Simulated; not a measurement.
# Br2Li2O4H7, r2SCAN: a self-consistent calculation at fixed positions

Program: an electronic-structure code (development build), plane waves with its own PAW datasets. The cell is a crystal's, with a point defect. It was generated, and needn't be a real material.

## Input

Lengths are in Å, energies in eV and positions fractional. Keys for the starting density, mixing and convergence are left out.

```yaml
crystal:
  lattice:
    - [5.344604, 0.048331, -0.051612]
    - [2.721307, 5.768359, -0.315997]
    - [0.863039, 2.400435, 5.778842]
  atoms:
    - { symbol: Br, position: [0.251624, 0.117398, 0.234607] }
    - { symbol: Br, position: [0.739098, 0.877017, 0.764826] }
    - { symbol: Li, position: [0.30906, 0.376927, 0.479933] }
    - { symbol: Li, position: [0.696752, 0.614457, 0.514111] }
    - { symbol: O, position: [0.988681, 0.717234, 0.29907] }
    - { symbol: O, position: [0.013894, 0.278212, 0.706344] }
    - { symbol: O, position: [0.611331, 0.480312, 0.296575] }
    - { symbol: O, position: [0.389732, 0.516869, 0.705398] }
    - { symbol: H, position: [0.97146, 0.862999, 0.305698] }
    - { symbol: H, position: [0.033126, 0.134201, 0.681205] }
    - { symbol: H, position: [0.806838, 0.378073, 0.295802] }
    - { symbol: H, position: [0.190839, 0.627021, 0.699006] }
    - { symbol: H, position: [0.584452, 0.620049, 0.139979] }
    - { symbol: H, position: [0.419542, 0.378132, 0.866997] }
    - { symbol: H, position: [0.963812, 0.77778, 0.136457] }
kpoints:
  mp_grid: { grid: [4, 4, 3], shift: [0.0, 0.5, 0.5] }
magnetization:
  spin_polarized: false
scf:
  occupations: { method: fermi_dirac, width: 0.0306 }
  lower_state_search: "off"
hamiltonian:
  pseudopotentials: { kind: paw }
  xc: r2scan
basis:
  ecutwfc: 500
```

## Result

- Free energy: -8387.2529 eV per cell, -559.1502 eV per atom (its zero depends on the PAW datasets)
- Energy extrapolated to zero smearing: -8387.2336 eV per cell
- Valence electrons: 51
- k-points at the start of the run: 24
- Spin: not polarised

Electrons near each atom are the smooth valence density's integral over a sphere (radii in Å: Br 1.40, Li 1.40, O 0.95, H 0.66). The spheres may overlap, only waves up to 11 Å⁻¹ are summed, and the values aren't ionic charges.

| Atom | Electrons |
|---|---|
| Br 1 | 6.00 |
| Br 2 | 6.05 |
| Li 3 | 2.98 |
| Li 4 | 3.04 |
| O 5 | 6.09 |
| O 6 | 5.71 |
| O 7 | 5.98 |
| O 8 | 5.94 |
| H 9 | 1.22 |
| H 10 | 1.11 |
| H 11 | 1.07 |
| H 12 | 1.01 |
| H 13 | 0.86 |
| H 14 | 0.82 |
| H 15 | 1.06 |

Long-wave Fourier components of the smooth valence density, as its integral over the cell times exp(-iG·r), in electrons:

| h k l | d, Å | Re | Im |
|---|---|---|---|
| 0 0 1 | 5.900 | -9.82 | -0.53 |
| 0 1 0 | 5.418 | -9.95 | 0.59 |
| 0 1 1 | 4.890 | 10.3 | 0.39 |
| 1 0 0 | 4.812 | 1.87 | 0.15 |
| 1 1 0 | 4.708 | -1.03 | 0.28 |
| 1 1 1 | 4.269 | -3.09 | 0.06 |
| 1 0 -1 | 3.781 | -0.56 | 0.65 |
| 1 0 1 | 3.679 | 0.42 | -0.55 |
| 0 1 -1 | 3.455 | 2.23 | 0.27 |
| 1 1 -1 | 3.282 | 0.23 | 0.39 |
| 1 2 1 | 3.102 | 2.77 | 0.24 |
| 0 1 2 | 3.057 | -1.30 | -0.52 |
| 1 -1 0 | 3.023 | 13.4 | -0.65 |
| 0 0 2 | 2.950 | -18.8 | -0.03 |

This state isn't known to be the ground state.
